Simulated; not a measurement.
# Tm2S2, r2SCAN +U: a self-consistent calculation at fixed positions

Program: an electronic-structure code (development build), plane waves with its own PAW datasets. The cell is a known structure type with other elements put in, at an estimated volume. It was generated, and needn't be a real material.

## Input

Lengths are in Å, energies in eV and positions fractional. Keys for the starting density, mixing and convergence are left out.

```yaml
crystal:
  lattice:
    - [0.0, 2.695059, 2.695059]
    - [5.390118, 0.0, 5.390118]
    - [2.695059, 2.695059, 0.0]
  atoms:
    - { symbol: Tm, position: [0.5, 0.25, 0.5], spin: 2.0 }
    - { symbol: Tm, position: [0.5, 0.75, 0.5], spin: 2.0 }
    - { symbol: S, position: [0.0, 0.0, 0.0] }
    - { symbol: S, position: [0.0, 0.5, 0.0] }
kpoints:
  mp_grid: { grid: [6, 3, 6], shift: [0.0, 0.0, 0.0] }
magnetization:
  spin_polarized: true
scf:
  occupations: { method: tetrahedron }
hamiltonian:
  pseudopotentials: { kind: paw }
  xc: r2scan
  hubbard:
    projectors: all-electron-ortho-atomic
    sites: [{ species: Tm, l: f, u_eff: 6.89 }]
basis:
  ecutwfc: 500
```

## Result

- Free energy: -27665.1767 eV per cell, -6916.2942 eV per atom (its zero depends on the PAW datasets)
- Valence electrons: 58
- k-points at the start of the run: 56 (the crystal's symmetry wasn't imposed)
- Spin: collinear
- Total spin moment of the cell: about 3.0 μB

Electrons near each atom are the smooth valence density's integral over a sphere (radii in Å: Tm 1.40, S 1.32). The spheres may overlap, only waves up to 11 Å⁻¹ are summed, and the values aren't ionic charges. The spin moments are the program's own, from other spheres that don't overlap.

| Atom | Electrons | Spin moment, μB |
|---|---|---|
| Tm 1 | 20.84 | 2.01 |
| Tm 2 | 21.18 | 1.03 |
| S 3 | 5.62 | -0.01 |
| S 4 | 5.62 | -0.01 |

Long-wave Fourier components of the smooth valence density, as its integral over the cell times exp(-iG·r), in electrons:

| h k l | d, Å | Re | Im |
|---|---|---|---|
| 0 1 0 | 6.224 | 0.00 | 0.17 |
| 0 1 1 | 3.250 | 0.00 | -0.34 |
| 1 1 0 | 3.250 | 0.00 | -0.35 |
| 1 1 1 | 3.250 | 0.00 | 0.34 |
| 0 0 1 | 3.112 | -26.4 | 0.00 |
| 0 2 0 | 3.112 | -26.4 | 0.00 |
| 1 0 0 | 3.112 | -26.4 | 0.00 |
| 1 2 1 | 3.112 | -26.4 | 0.00 |
| 0 2 1 | 2.695 | 33.9 | 0.00 |
| 1 0 1 | 2.695 | 33.9 | 0.00 |
| 1 2 0 | 2.695 | 33.8 | 0.00 |
| 1 3 1 | 2.473 | 0.00 | -0.37 |
| 0 1 -1 | 2.473 | 0.00 | -0.37 |
| 1 -1 0 | 2.473 | 0.00 | 0.37 |

A later search on this cell and these settings reached a lower state, so the state above isn't the ground state. An open f shell has many self-consistent states, and a run often ends in a higher one.
